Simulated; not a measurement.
# Ni4Li2Sn2, r2SCAN: a self-consistent calculation at fixed positions

Program: an electronic-structure code (development build), plane waves with its own PAW datasets. The cell is strained, with displaced atoms. It was generated, and needn't be a real material.

## Input

Lengths are in Å, energies in eV and positions fractional. Keys for the starting density, mixing and convergence are left out.

```yaml
crystal:
  lattice:
    - [-2.97654, 5.938967, 2.978634]
    - [2.897191, -0.03038, 2.960045]
    - [2.958584, 3.006391, -0.091772]
  atoms:
    - { symbol: Ni, position: [0.124799, 0.359704, 0.249356] }
    - { symbol: Ni, position: [0.631464, 0.863663, 0.251159] }
    - { symbol: Ni, position: [0.36652, 0.110953, 0.745709] }
    - { symbol: Ni, position: [0.885157, 0.638459, 0.748732] }
    - { symbol: Li, position: [0.249723, 0.778913, 0.496522] }
    - { symbol: Li, position: [0.72966, 0.2108, 0.539905] }
    - { symbol: Sn, position: [0.988084, 0.997962, 0.013948] }
    - { symbol: Sn, position: [0.493027, 0.473919, 0.008032] }
kpoints:
  mp_grid: { grid: [3, 5, 5], shift: [0.0, 0.0, 0.0] }
magnetization:
  spin_polarized: false
scf:
  occupations: { method: fermi_dirac }
  lower_state_search: "off"
hamiltonian:
  pseudopotentials: { kind: paw }
  xc: r2scan
basis:
  ecutwfc: 500
```

## Result

- Free energy: -35870.2750 eV per cell, -4483.7844 eV per atom (its zero depends on the PAW datasets)
- Energy extrapolated to zero smearing: -35870.2050 eV per cell
- Valence electrons: 106
- k-points at the start of the run: 38
- Spin: not polarised

Electrons near each atom are the smooth valence density's integral over a sphere (radii in Å: Ni 1.38, Li 1.40, Sn 1.40). The spheres may overlap, only waves up to 11 Å⁻¹ are summed, and the values aren't ionic charges.

| Atom | Electrons |
|---|---|
| Ni 1 | 17.72 |
| Ni 2 | 17.76 |
| Ni 3 | 17.72 |
| Ni 4 | 17.72 |
| Li 5 | 3.24 |
| Li 6 | 3.20 |
| Sn 7 | 12.67 |
| Sn 8 | 12.62 |

Long-wave Fourier components of the smooth valence density, as its integral over the cell times exp(-iG·r), in electrons:

| h k l | d, Å | Re | Im |
|---|---|---|---|
| 1 0 0 | 6.889 | 1.55 | -0.56 |
| 1 0 1 | 3.653 | 1.65 | 0.84 |
| 0 1 0 | 3.611 | 3.13 | 0.18 |
| 0 1 1 | 3.531 | -2.68 | -0.18 |
| 0 0 1 | 3.525 | 13.8 | -0.81 |
| 2 0 0 | 3.445 | 13.2 | 1.47 |
| 1 -1 0 | 3.429 | 16.8 | -0.80 |
| 1 1 1 | 3.384 | 12.4 | 1.75 |
| 1 1 0 | 3.008 | -34.6 | 1.14 |
| 2 0 1 | 2.995 | -34.3 | 1.82 |
| 1 -1 -1 | 2.946 | -34.3 | 4.65 |
| 1 0 -1 | 2.793 | -0.57 | 0.05 |
| 2 -1 0 | 2.716 | -1.40 | 1.60 |
| 2 1 1 | 2.705 | -4.15 | -3.75 |

This state isn't known to be the ground state.
